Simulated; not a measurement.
# S4YTl3, a composed functional: a self-consistent calculation at fixed positions

Program: an electronic-structure code (development build), plane waves with its own PAW datasets. The cell is a known structure type with other elements put in, at an estimated volume. It was generated, and needn't be a real material.

## Input

Lengths are in Å, energies in eV and positions fractional. Keys for the starting density, mixing and convergence are left out.

```yaml
crystal:
  lattice:
    - [-3.893676, 3.893676, 3.893676]
    - [3.893676, -3.893676, 3.893676]
    - [3.893676, 3.893676, -3.893676]
  atoms:
    - { symbol: S, position: [0.334, 0.334, 0.334] }
    - { symbol: S, position: [0.666, 0.0, 0.0] }
    - { symbol: S, position: [0.0, 0.0, 0.666] }
    - { symbol: S, position: [0.0, 0.666, 0.0] }
    - { symbol: "Y", position: [0.0, 0.0, 0.0] }
    - { symbol: Tl, position: [0.0, 0.5, 0.5] }
    - { symbol: Tl, position: [0.5, 0.0, 0.5] }
    - { symbol: Tl, position: [0.5, 0.5, 0.0] }
kpoints:
  mp_grid: { grid: [3, 3, 3], shift: [0.0, 0.0, 0.0] }
magnetization:
  spin_polarized: false
scf:
  occupations: { method: fermi_dirac }
  lower_state_search: "off"
hamiltonian:
  pseudopotentials: { kind: paw }
  xc: { exchange: r2scan, correlation: pbe }
total_charge: -1
basis:
  ecutwfc: 500
```

## Result

- Free energy: -41849.9349 eV per cell, -5231.2419 eV per atom (its zero depends on the PAW datasets)
- Energy extrapolated to zero smearing: -41849.8324 eV per cell
- Valence electrons: 75
- k-points at the start of the run: 4
- Spin: not polarised

Electrons near each atom are the smooth valence density's integral over a sphere (radii in Å: S 1.32, Y 1.40, Tl 1.40). The spheres may overlap, only waves up to 11 Å⁻¹ are summed, and the values aren't ionic charges.

| Atom | Electrons |
|---|---|
| S 1 | 5.45 |
| S 2 | 5.45 |
| S 3 | 5.45 |
| S 4 | 5.45 |
| Y 5 | 9.90 |
| Tl 6 | 11.14 |
| Tl 7 | 11.14 |
| Tl 8 | 11.14 |

Long-wave Fourier components of the smooth valence density, as its integral over the cell times exp(-iG·r), in electrons:

| h k l | d, Å | Re | Im |
|---|---|---|---|
| 0 0 1 | 5.506 | 2.94 | 0.00 |
| 0 1 0 | 5.506 | 2.94 | 0.00 |
| 0 1 -1 | 5.506 | 2.94 | 0.00 |
| 1 0 0 | 5.506 | 2.94 | 0.00 |
| 1 0 -1 | 5.506 | 2.94 | 0.00 |
| 1 -1 0 | 5.506 | 2.94 | 0.00 |
| 1 1 -1 | 3.894 | 25.1 | 0.00 |
| 1 -1 1 | 3.894 | 25.1 | 0.00 |
| 1 -1 -1 | 3.894 | 25.1 | 0.00 |
| 2 -1 -1 | 3.179 | -3.15 | -7.68 |
| 0 1 1 | 3.179 | -3.15 | 7.68 |
| 0 1 -2 | 3.179 | -3.15 | 7.68 |
| 0 2 -1 | 3.179 | -3.15 | -7.68 |
| 1 0 1 | 3.179 | -3.15 | 7.68 |

This state isn't known to be the ground state.
